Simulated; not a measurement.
# Mg2Br4, PBE: a self-consistent calculation at fixed positions

Program: an electronic-structure code (development build), plane waves with its own PAW datasets. The cell is strained, with displaced atoms. It was generated, and needn't be a real material.

## Input

Lengths are in Å, energies in eV and positions fractional. Keys for the starting density, mixing and convergence are left out.

```yaml
crystal:
  lattice:
    - [5.397269, 3.146555, -0.222734]
    - [-1.875557, 3.279, -0.105273]
    - [-0.096497, -0.255439, 6.606215]
  atoms:
    - { symbol: Mg, position: [0.971412, 0.011263, 0.979536] }
    - { symbol: Mg, position: [0.495628, 0.472406, 0.003329] }
    - { symbol: Br, position: [0.17455, 0.489435, 0.210589] }
    - { symbol: Br, position: [0.660549, 0.078255, 0.269731] }
    - { symbol: Br, position: [0.336415, 0.996354, 0.754918] }
    - { symbol: Br, position: [0.869475, 0.480274, 0.724052] }
kpoints:
  mp_grid: { grid: [3, 5, 3], shift: [0.5, 0.5, 0.0] }
magnetization:
  spin_polarized: false
scf:
  occupations: { method: fermi_dirac }
  lower_state_search: "off"
hamiltonian:
  pseudopotentials: { kind: paw }
  xc: pbe
basis:
  ecutwfc: 420
```

## Result

- Free energy: -14988.4459 eV per cell, -2498.0743 eV per atom (its zero depends on the PAW datasets)
- Energy extrapolated to zero smearing: -14988.4459 eV per cell
- Valence electrons: 48
- k-points at the start of the run: 23
- Spin: not polarised

Electrons near each atom are the smooth valence density's integral over a sphere (radii in Å: Mg 1.40, Br 1.40). The spheres may overlap, only waves up to 11 Å⁻¹ are summed, and the values aren't ionic charges.

| Atom | Electrons |
|---|---|
| Mg 1 | 8.93 |
| Mg 2 | 8.97 |
| Br 3 | 6.18 |
| Br 4 | 6.10 |
| Br 5 | 6.14 |
| Br 6 | 6.13 |

Long-wave Fourier components of the smooth valence density, as its integral over the cell times exp(-iG·r), in electrons:

| h k l | d, Å | Re | Im |
|---|---|---|---|
| 0 0 1 | 6.587 | 17.7 | 1.11 |
| 1 0 0 | 6.237 | 0.36 | 0.31 |
| 1 0 -1 | 4.689 | -0.29 | -3.51 |
| 1 0 1 | 4.384 | 0.40 | 1.30 |
| 0 1 0 | 3.773 | -0.35 | -4.50 |
| 0 1 -1 | 3.353 | 0.95 | -3.14 |
| 0 0 2 | 3.294 | 1.55 | -0.09 |
| 1 1 0 | 3.236 | 8.82 | 2.85 |
| 1 -1 0 | 3.220 | 5.83 | 0.50 |
| 0 1 1 | 3.201 | -1.86 | -0.21 |
| 2 0 0 | 3.119 | 9.13 | 3.46 |
| 1 1 -1 | 3.003 | 3.66 | 3.50 |
| 1 0 -2 | 2.997 | 0.92 | 0.80 |
| 1 -1 1 | 2.906 | 21.2 | 1.94 |

This state isn't known to be the ground state.
